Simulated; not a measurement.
# Bi4S4Br4, PBE: a self-consistent calculation at fixed positions

Program: an electronic-structure code (development build), plane waves with its own PAW datasets. The cell is disordered. It was generated, and needn't be a real material.

## Input

Lengths are in Å, energies in eV and positions fractional. Keys for the starting density, mixing and convergence are left out.

```yaml
crystal:
  lattice:
    - [7.653026, 0.354908, -0.602559]
    - [0.674282, 6.718695, -0.487726]
    - [0.378229, -0.196469, 6.808655]
  atoms:
    - { symbol: Bi, position: [0.677945, 0.765114, 0.723753] }
    - { symbol: Bi, position: [0.737218, 0.098533, 0.391713] }
    - { symbol: Bi, position: [0.122235, 0.932171, 0.139725] }
    - { symbol: Bi, position: [0.994, 0.372876, 0.679893] }
    - { symbol: S, position: [0.527639, 0.802094, 0.147256] }
    - { symbol: S, position: [0.790041, 0.471463, 0.075216] }
    - { symbol: S, position: [0.451491, 0.524494, 0.403012] }
    - { symbol: S, position: [0.518795, 0.241333, 0.031934] }
    - { symbol: Br, position: [0.333065, 0.065884, 0.705682] }
    - { symbol: Br, position: [0.16337, 0.402929, 0.156389] }
    - { symbol: Br, position: [0.061193, 0.808214, 0.575165] }
    - { symbol: Br, position: [0.335034, 0.574329, 0.827309] }
kpoints:
  mp_grid: { grid: [3, 3, 3], shift: [0.0, 0.0, 0.5] }
magnetization:
  spin_polarized: false
scf:
  occupations: { method: fermi_dirac }
  lower_state_search: "off"
hamiltonian:
  pseudopotentials: { kind: paw }
  xc: pbe
basis:
  ecutwfc: 420
```

## Result

- Free energy: -64322.2447 eV per cell, -5360.1871 eV per atom (its zero depends on the PAW datasets)
- Energy extrapolated to zero smearing: -64322.0783 eV per cell
- Valence electrons: 112
- k-points at the start of the run: 14
- Spin: not polarised

Electrons near each atom are the smooth valence density's integral over a sphere (radii in Å: Bi 1.40, S 1.32, Br 1.40). The spheres may overlap, only waves up to 11 Å⁻¹ are summed, and the values aren't ionic charges.

| Atom | Electrons |
|---|---|
| Bi 1 | 12.56 |
| Bi 2 | 12.60 |
| Bi 3 | 12.52 |
| Bi 4 | 12.58 |
| S 5 | 4.94 |
| S 6 | 4.92 |
| S 7 | 4.91 |
| S 8 | 4.90 |
| Br 9 | 6.00 |
| Br 10 | 5.93 |
| Br 11 | 5.98 |
| Br 12 | 5.97 |

Long-wave Fourier components of the smooth valence density, as its integral over the cell times exp(-iG·r), in electrons:

| h k l | d, Å | Re | Im |
|---|---|---|---|
| 1 0 0 | 7.597 | 4.29 | 3.47 |
| 0 0 1 | 6.791 | -1.87 | 4.62 |
| 0 1 0 | 6.664 | 3.66 | 3.38 |
| 1 1 0 | 5.427 | -0.51 | -4.36 |
| 1 0 -1 | 5.089 | -1.72 | -12.7 |
| 1 0 1 | 5.037 | -5.92 | -10.3 |
| 0 1 -1 | 4.992 | 2.58 | 14.5 |
| 1 -1 0 | 4.676 | -1.05 | 9.60 |
| 0 1 1 | 4.551 | -9.69 | -9.01 |
| 1 1 -1 | 4.421 | -10.8 | 15.6 |
| 1 1 1 | 4.078 | 10.4 | -29.6 |
| 1 -1 1 | 3.961 | -1.88 | -10.1 |
| 2 0 0 | 3.798 | -1.99 | -15.5 |
| 1 -1 -1 | 3.750 | 10.4 | -13.6 |

This state isn't known to be the ground state.
